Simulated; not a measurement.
# O6Pb2SeCr, PBE: a self-consistent calculation at fixed positions

Program: an electronic-structure code (development build), plane waves with its own PAW datasets. The cell is a known structure type with other elements put in, at an estimated volume. It was generated, and needn't be a real material.

## Input

Lengths are in Å, energies in eV and positions fractional. Keys for the starting density, mixing and convergence are left out.

```yaml
crystal:
  lattice:
    - [0.0, 3.87082964, 3.87082964]
    - [3.87082964, 0.0, 3.87082964]
    - [3.87082964, 3.87082964, 0.0]
  atoms:
    - { symbol: O, position: [0.7393, 0.2607, 0.2607] }
    - { symbol: O, position: [0.2607, 0.7393, 0.2607] }
    - { symbol: O, position: [0.2607, 0.7393, 0.7393] }
    - { symbol: O, position: [0.7393, 0.2607, 0.7393] }
    - { symbol: O, position: [0.2607, 0.2607, 0.7393] }
    - { symbol: O, position: [0.7393, 0.7393, 0.2607] }
    - { symbol: Pb, position: [0.25, 0.25, 0.25] }
    - { symbol: Pb, position: [0.75, 0.75, 0.75] }
    - { symbol: Se, position: [0.5, 0.5, 0.5] }
    - { symbol: Cr, position: [0.0, 0.0, 0.0] }
kpoints:
  mp_grid: { grid: [4, 4, 4], shift: [0.0, 0.0, 0.0] }
magnetization:
  spin_polarized: true
  magnetic_field: -72.47
scf:
  occupations: { method: fermi_dirac }
hamiltonian:
  pseudopotentials: { kind: paw }
  xc: pbe
basis:
  ecutwfc: 420
```

## Result

- Free energy: -36058.7487 eV per cell, -3605.8749 eV per atom (its zero depends on the PAW datasets)
- Energy extrapolated to zero smearing: -36058.7032 eV per cell
- Valence electrons: 94
- k-points at the start of the run: 8
- Spin: collinear
- Total spin moment of the cell: about -3.4 μB

Electrons near each atom are the smooth valence density's integral over a sphere (radii in Å: O 0.95, Pb 1.40, Se 1.40, Cr 1.40). The spheres may overlap, only waves up to 11 Å⁻¹ are summed, and the values aren't ionic charges. The spin moments are the program's own, from other spheres that don't overlap.

| Atom | Electrons | Spin moment, μB |
|---|---|---|
| O 1 | 5.73 | -0.04 |
| O 2 | 5.73 | -0.04 |
| O 3 | 5.73 | -0.04 |
| O 4 | 5.73 | -0.04 |
| O 5 | 5.73 | -0.04 |
| O 6 | 5.73 | -0.04 |
| Pb 7 | 11.80 | 0.00 |
| Pb 8 | 11.80 | 0.00 |
| Se 9 | 16.86 | -0.04 |
| Cr 10 | 13.79 | -2.46 |

Long-wave Fourier components of the smooth valence density, as its integral over the cell times exp(-iG·r), in electrons:

| h k l | d, Å | Re | Im |
|---|---|---|---|
| 0 1 0 | 4.470 | -3.66 | 0.00 |
| 1 0 0 | 4.470 | -3.66 | 0.00 |
| 0 0 1 | 4.470 | -3.66 | 0.00 |
| 1 1 1 | 4.470 | -3.66 | 0.00 |
| 1 1 0 | 3.871 | 14.4 | 0.00 |
| 0 1 1 | 3.871 | 14.4 | 0.00 |
| 1 0 1 | 3.871 | 14.4 | 0.00 |
| 1 -1 0 | 2.737 | 23.9 | 0.00 |
| 0 1 -1 | 2.737 | 23.9 | 0.00 |
| 1 0 -1 | 2.737 | 23.9 | 0.00 |
| 1 2 1 | 2.737 | 23.9 | 0.00 |
| 2 1 1 | 2.737 | 23.9 | 0.00 |
| 1 1 2 | 2.737 | 23.9 | 0.00 |
| 1 2 0 | 2.334 | -0.67 | 0.00 |

This state isn't known to be the ground state.
